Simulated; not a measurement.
# V2B4, HSE06: a self-consistent calculation at fixed positions

Program: an electronic-structure code (development build), plane waves with its own PAW datasets. The cell is a known structure type with other elements put in, then strained and with its atoms displaced. It was generated, and needn't be a real material.

## Input

Lengths are in Å, energies in eV and positions fractional. Keys for the starting density, mixing and convergence are left out.

```yaml
crystal:
  lattice:
    - [-0.006376, 3.085381, 0.00115]
    - [3.074382, -0.006376, -0.000763]
    - [1.535324, 1.537512, -5.318607]
  atoms:
    - { symbol: V, position: [0.98148, 0.920829, 0.005737], spin: 2.0 }
    - { symbol: V, position: [0.788366, 0.273525, 0.520055], spin: 2.0 }
    - { symbol: B, position: [0.372076, 0.387745, 0.194611] }
    - { symbol: B, position: [0.217725, 0.658504, 0.650324] }
    - { symbol: B, position: [0.299756, 0.774322, 0.369252] }
    - { symbol: B, position: [0.631297, 0.534549, 0.85219] }
kpoints:
  mp_grid: { grid: [6, 6, 4], shift: [0, 0, 0] }
magnetization:
  spin_polarized: true
scf:
  occupations: { method: fermi_dirac }
hamiltonian:
  pseudopotentials: { kind: paw }
  xc: hse06
basis:
  ecutwfc: 420
```

## Result

- Free energy: -6448.7956 eV per cell, -1074.7993 eV per atom (its zero depends on the PAW datasets)
- Energy extrapolated to zero smearing: -6448.7681 eV per cell
- Valence electrons: 38
- k-points at the start of the run: 76
- Spin: collinear
- Total spin moment of the cell: about 0.7 μB

Electrons near each atom are the smooth valence density's integral over a sphere (radii in Å: V 1.40, B 1.15). The spheres may overlap, only waves up to 11 Å⁻¹ are summed, and the values aren't ionic charges. The spin moments are the program's own, from other spheres that don't overlap.

| Atom | Electrons | Spin moment, μB |
|---|---|---|
| V 1 | 12.60 | 0.53 |
| V 2 | 12.92 | 0.20 |
| B 3 | 3.27 | -0.03 |
| B 4 | 3.55 | -0.01 |
| B 5 | 3.66 | -0.01 |
| B 6 | 3.25 | -0.03 |

Long-wave Fourier components of the smooth valence density, as the integral over the cell of the density times exp(-iG·r), in electrons:

| h k l | d, Å | Re | Im |
|---|---|---|---|
| 0 0 1 | 5.319 | -0.71 | 0.86 |
| 1 0 0 | 2.964 | 8.21 | 6.34 |
| 1 0 1 | 2.963 | 2.85 | -4.34 |
| 0 1 1 | 2.954 | 7.81 | 9.05 |
| 0 1 0 | 2.953 | 3.01 | -2.22 |
| 0 0 2 | 2.659 | 13.2 | -1.98 |
| 1 0 -1 | 2.328 | 6.35 | -4.70 |
| 1 0 2 | 2.327 | 9.42 | 6.15 |
| 0 1 2 | 2.323 | 3.55 | -2.97 |
| 0 1 -1 | 2.322 | 6.02 | 9.44 |
| 1 -1 0 | 2.182 | -0.63 | -1.67 |
| 1 1 1 | 2.173 | -0.28 | 6.46 |
| 1 -1 -1 | 2.020 | 11.9 | -1.94 |
| 1 -1 1 | 2.018 | 12.2 | -4.10 |

This state isn't known to be the ground state.
